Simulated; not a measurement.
# Pd3Sr, PBE: a self-consistent calculation at fixed positions

Program: an electronic-structure code (development build), plane waves with its own PAW datasets. The cell is a known structure type with other elements put in, then strained and with its atoms displaced. It was generated, and needn't be a real material.

## Input

Lengths are in Å, energies in eV and positions fractional. Keys for the starting density, mixing and convergence are left out.

```yaml
crystal:
  lattice:
    - [4.298967, -0.02149, 0.02102]
    - [-0.02149, 4.219922, -0.028654]
    - [0.02102, -0.028654, 4.216587]
  atoms:
    - { symbol: Pd, position: [0.035909, 0.477995, 0.531425] }
    - { symbol: Pd, position: [0.49651, 0.992154, 0.520306] }
    - { symbol: Pd, position: [0.512027, 0.487304, 0.962175] }
    - { symbol: Sr, position: [0.005696, 0.010055, 0.969377] }
kpoints:
  mp_grid: { grid: [4, 4, 4], shift: [0.5, 0.5, 0.5] }
magnetization:
  spin_polarized: false
scf:
  occupations: { method: fermi_dirac, width: 0.0666 }
  lower_state_search: "off"
hamiltonian:
  pseudopotentials: { kind: paw }
  xc: pbe
basis:
  ecutwfc: 420
```

## Result

- Free energy: -24463.7803 eV per cell, -6115.9451 eV per atom (its zero depends on the PAW datasets)
- Energy extrapolated to zero smearing: -24463.7632 eV per cell
- Valence electrons: 64
- k-points at the start of the run: 32
- Spin: not polarised

Electrons near each atom are the smooth valence density's integral over a sphere (radii in Å: Pd 1.40, Sr 1.40). The spheres may overlap, only waves up to 11 Å⁻¹ are summed, and the values aren't ionic charges.

| Atom | Electrons |
|---|---|
| Pd 1 | 17.25 |
| Pd 2 | 17.22 |
| Pd 3 | 17.23 |
| Sr 4 | 8.31 |

Long-wave Fourier components of the smooth valence density, as its integral over the cell times exp(-iG·r), in electrons:

| h k l | d, Å | Re | Im |
|---|---|---|---|
| 1 0 0 | 4.299 | -8.23 | -2.70 |
| 0 1 0 | 4.220 | -7.73 | -2.84 |
| 0 0 1 | 4.216 | -8.01 | 9.28 |
| 1 -1 0 | 3.026 | -6.42 | 2.81 |
| 1 0 1 | 3.025 | -5.98 | 2.43 |
| 0 1 -1 | 3.003 | -7.50 | 2.46 |
| 1 1 0 | 2.996 | -6.97 | -0.23 |
| 1 0 -1 | 2.995 | -6.70 | 4.61 |
| 0 1 1 | 2.962 | -6.41 | -2.80 |
| 1 -1 1 | 2.478 | 31.1 | -5.16 |
| 1 1 -1 | 2.446 | 31.7 | -0.22 |
| 1 -1 -1 | 2.439 | 31.3 | -4.85 |
| 1 1 1 | 2.439 | 31.6 | -0.63 |
| 2 0 0 | 2.149 | 26.4 | -4.68 |

This state isn't known to be the ground state.
